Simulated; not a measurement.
# Sr2MgO6B2Ga, r2SCAN: a self-consistent calculation at fixed positions

Program: an electronic-structure code (development build), plane waves with its own PAW datasets. The cell is a crystal's, with a point defect. It was generated, and needn't be a real material.

## Input

Lengths are in Å, energies in eV and positions fractional. Keys for the starting density, mixing and convergence are left out.

```yaml
crystal:
  lattice:
    - [-0.071098, 5.338709, 0.010204]
    - [4.763343, -2.731701, 0.035046]
    - [3.015102, -0.050979, -5.574526]
  atoms:
    - { symbol: Sr, position: [0.298543, 0.581299, 0.169693] }
    - { symbol: Sr, position: [0.711916, 0.440412, 0.805626] }
    - { symbol: Mg, position: [0.506933, 0.004672, 0.495458] }
    - { symbol: O, position: [0.743994, 0.968027, 0.783359] }
    - { symbol: O, position: [0.802683, 0.059591, 0.213977] }
    - { symbol: O, position: [0.255098, 0.029554, 0.260825] }
    - { symbol: O, position: [0.195112, 0.932445, 0.791248] }
    - { symbol: O, position: [0.225589, 0.441545, 0.683747] }
    - { symbol: O, position: [0.774442, 0.534545, 0.357374] }
    - { symbol: B, position: [0.07191, 0.143284, 0.737159] }
    - { symbol: B, position: [0.918634, 0.839643, 0.278841] }
    - { symbol: Ga, position: [0.142098, 0.085942, 0.006979] }
kpoints:
  mp_grid: { grid: [4, 4, 3], shift: [0.0, 0.0, 0.0] }
magnetization:
  spin_polarized: false
scf:
  occupations: { method: fermi_dirac }
  lower_state_search: "off"
hamiltonian:
  pseudopotentials: { kind: paw }
  xc: r2scan
basis:
  ecutwfc: 500
```

## Result

- Free energy: -16553.6734 eV per cell, -1379.4728 eV per atom (its zero depends on the PAW datasets)
- Energy extrapolated to zero smearing: -16553.6242 eV per cell
- Valence electrons: 85
- k-points at the start of the run: 26
- Spin: not polarised

Electrons near each atom are the smooth valence density's integral over a sphere (radii in Å: Sr 1.40, Mg 1.40, O 0.95, B 1.15, Ga 1.40). The spheres may overlap, only waves up to 11 Å⁻¹ are summed, and the values aren't ionic charges.

| Atom | Electrons |
|---|---|
| Sr 1 | 8.06 |
| Sr 2 | 8.16 |
| Mg 3 | 9.18 |
| O 4 | 5.83 |
| O 5 | 5.80 |
| O 6 | 5.99 |
| O 7 | 5.84 |
| O 8 | 5.99 |
| O 9 | 5.97 |
| B 10 | 5.53 |
| B 11 | 5.42 |
| Ga 12 | 14.67 |

Long-wave Fourier components of the smooth valence density, as its integral over the cell times exp(-iG·r), in electrons:

| h k l | d, Å | Re | Im |
|---|---|---|---|
| 0 0 1 | 5.600 | 6.23 | 0.41 |
| 1 -1 0 | 4.542 | 5.73 | -3.91 |
| 0 1 1 | 4.509 | 9.00 | -6.19 |
| 1 0 0 | 4.455 | 3.28 | -7.56 |
| 0 1 0 | 4.177 | 17.8 | -5.14 |
| 1 -1 -1 | 4.080 | 15.4 | -1.03 |
| 1 0 1 | 3.998 | 11.2 | -8.82 |
| 1 -1 1 | 3.152 | 14.2 | 0.30 |
| 1 0 -1 | 3.131 | 12.2 | -8.34 |
| 0 1 2 | 3.089 | 5.15 | -2.22 |
| 0 0 2 | 2.800 | -11.9 | 2.66 |
| 0 1 -1 | 2.782 | 2.16 | -1.98 |
| 1 -2 -1 | 2.745 | 20.5 | 3.36 |
| 1 -1 -2 | 2.717 | -17.0 | -2.87 |

This state isn't known to be the ground state.
